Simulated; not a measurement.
# MnO2Ni, HSE06: a self-consistent calculation at fixed positions

Program: an electronic-structure code (development build), plane waves with its own PAW datasets. The cell is a known structure type with other elements put in, at an estimated volume. It was generated, and needn't be a real material.

## Input

Lengths are in Å, energies in eV and positions fractional. Keys for the starting density, mixing and convergence are left out.

```yaml
crystal:
  lattice:
    - [0.0, -1.437816, 2.39051]
    - [0.677226, -1.268329, -2.39051]
    - [5.068152, 1.268329, 2.39051]
  atoms:
    - { symbol: Mn, position: [0.5, 0.5, 0.5], spin: 4.5 }
    - { symbol: O, position: [0.88, 0.12, 0.36] }
    - { symbol: O, position: [0.12, 0.88, 0.64] }
    - { symbol: Ni, position: [0.0, 0.0, 0.0], spin: -2.0 }
kpoints:
  mp_grid: { grid: [7, 7, 3], shift: [0, 0, 0] }
magnetization:
  spin_polarized: true
scf:
  occupations: { method: fermi_dirac, width: 0.0836 }
hamiltonian:
  pseudopotentials: { kind: paw }
  xc: hse06
basis:
  ecutwfc: 420
```

## Result

- Free energy: -10868.5107 eV per cell, -2717.1277 eV per atom (its zero depends on the PAW datasets)
- Energy extrapolated to zero smearing: -10868.5089 eV per cell
- Valence electrons: 45
- k-points at the start of the run: 44
- Spin: collinear
- Total spin moment of the cell: about 1.8 μB

Electrons near each atom are the smooth valence density's integral over a sphere (radii in Å: Mn 1.40, O 0.95, Ni 1.38). The spheres may overlap, only waves up to 11 Å⁻¹ are summed, and the values aren't ionic charges. The spin moments are the program's own, from other spheres that don't overlap.

| Atom | Electrons | Spin moment, μB |
|---|---|---|
| Mn 1 | 17.62 | 1.93 |
| O 2 | 6.02 | 0.05 |
| O 3 | 6.02 | 0.05 |
| Ni 4 | 17.55 | -0.81 |

Long-wave Fourier components of the smooth valence density, as its integral over the cell times exp(-iG·r), in electrons:

| h k l | d, Å | Re | Im |
|---|---|---|---|
| 0 0 1 | 5.515 | -3.70 | 0.00 |
| 0 0 2 | 2.757 | 21.3 | 0.00 |
| 1 0 0 | 2.390 | 8.63 | 0.00 |
| 1 -1 1 | 2.390 | 8.63 | 0.00 |
| 0 1 0 | 2.390 | 8.63 | 0.00 |
| 0 1 -1 | 2.319 | 20.8 | 0.00 |
| 1 0 1 | 2.319 | 20.8 | 0.00 |
| 1 -1 0 | 2.319 | 20.8 | 0.00 |
| 1 0 -1 | 2.086 | 12.3 | 0.00 |
| 1 -1 2 | 2.086 | 12.3 | 0.00 |
| 0 1 1 | 2.086 | 12.3 | 0.00 |
| 0 1 -2 | 1.951 | -1.71 | 0.00 |
| 1 0 2 | 1.951 | -1.71 | 0.00 |
| 1 -1 -1 | 1.951 | -1.71 | 0.00 |

This state isn't known to be the ground state.
